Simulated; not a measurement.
# Sn5Sc5Ni10, PBE: a self-consistent calculation at fixed positions

Program: an electronic-structure code (development build), plane waves with its own PAW datasets. The cell is a slab in vacuum. It was generated, and needn't be a real material.

## Input

Lengths are in Å, energies in eV and positions fractional. Keys for the starting density, mixing and convergence are left out.

```yaml
crystal:
  lattice:
    - [4.346602, 0.0, 0.0]
    - [2.139333, -3.825445, 0.0]
    - [0.0, 0.0, 29.608093]
  atoms:
    - { symbol: Sn, position: [0.140428, 0.112405, 0.045067] }
    - { symbol: Sn, position: [0.433428, 0.50455, 0.166505] }
    - { symbol: Sn, position: [0.788944, 0.826197, 0.284629] }
    - { symbol: Sn, position: [0.130174, 0.162071, 0.402795] }
    - { symbol: Sn, position: [0.474356, 0.535553, 0.529222] }
    - { symbol: Sc, position: [0.781904, 0.835731, 0.105364] }
    - { symbol: Sc, position: [0.103045, 0.16891, 0.228708] }
    - { symbol: Sc, position: [0.476515, 0.490571, 0.344371] }
    - { symbol: Sc, position: [0.79418, 0.868873, 0.467324] }
    - { symbol: Sc, position: [0.159988, 0.174291, 0.580805] }
    - { symbol: Ni, position: [0.469249, 0.471202, 0.075812] }
    - { symbol: Ni, position: [0.784997, 0.832762, 0.193278] }
    - { symbol: Ni, position: [0.14372, 0.17856, 0.314421] }
    - { symbol: Ni, position: [0.472477, 0.474152, 0.432583] }
    - { symbol: Ni, position: [0.827659, 0.800953, 0.551369] }
    - { symbol: Ni, position: [0.798208, 0.77248, 0.013883] }
    - { symbol: Ni, position: [0.139989, 0.139011, 0.138031] }
    - { symbol: Ni, position: [0.451296, 0.485503, 0.256789] }
    - { symbol: Ni, position: [0.813648, 0.829565, 0.375956] }
    - { symbol: Ni, position: [0.128332, 0.199326, 0.49116] }
kpoints:
  mp_grid: { grid: [5, 5, 1], shift: [0.5, 0.5, 0.0] }
magnetization:
  spin_polarized: false
scf:
  occupations: { method: methfessel_paxton, width: 0.0511 }
  lower_state_search: "off"
hamiltonian:
  pseudopotentials: { kind: paw }
  xc: pbe
basis:
  ecutwfc: 420
```

## Result

- Free energy: -99203.9498 eV per cell, -4960.1975 eV per atom (its zero depends on the PAW datasets)
- Energy extrapolated to zero smearing: -99203.9491 eV per cell
- Valence electrons: 305
- k-points at the start of the run: 13
- Spin: not polarised

Electrons near each atom are the smooth valence density's integral over a sphere (radii in Å: Sn 1.40, Sc 1.40, Ni 1.38). The spheres may overlap, only waves up to 11 Å⁻¹ are summed, and the values aren't ionic charges.

| Atom | Electrons |
|---|---|
| Sn 1 | 12.36 |
| Sn 2 | 12.52 |
| Sn 3 | 12.54 |
| Sn 4 | 12.55 |
| Sn 5 | 12.51 |
| Sc 6 | 9.78 |
| Sc 7 | 9.82 |
| Sc 8 | 9.82 |
| Sc 9 | 9.84 |
| Sc 10 | 9.55 |
| Ni 11 | 17.67 |
| Ni 12 | 17.80 |
| Ni 13 | 17.85 |
| Ni 14 | 17.73 |
| Ni 15 | 17.86 |
| Ni 16 | 17.31 |
| Ni 17 | 17.77 |
| Ni 18 | 17.85 |
| Ni 19 | 17.79 |
| Ni 20 | 17.76 |

Long-wave Fourier components of the smooth valence density, as its integral over the cell times exp(-iG·r), in electrons:

| h k l | d, Å | Re | Im |
|---|---|---|---|
| 0 0 1 | 29.608 | -44.2 | -148 |
| 0 0 2 | 14.804 | 38.8 | -23.5 |
| 0 0 3 | 9.869 | -23.9 | -19.8 |
| 0 0 4 | 7.402 | 16.9 | -33.5 |
| 0 0 5 | 5.922 | -0.23 | 3.09 |
| 0 0 6 | 4.935 | -0.71 | -26.0 |
| 0 0 7 | 4.230 | 18.3 | -1.45 |
| 0 1 0 | 3.825 | 4.14 | 4.38 |
| 0 1 1 | 3.794 | -3.01 | 11.6 |
| 0 1 -1 | 3.794 | 5.55 | 8.46 |
| 1 0 0 | 3.794 | 8.79 | 3.97 |
| 1 1 0 | 3.765 | -16.8 | 3.63 |
| 1 0 1 | 3.763 | -9.69 | 9.39 |
| 1 0 -1 | 3.763 | -3.31 | 0.88 |

This state isn't known to be the ground state.
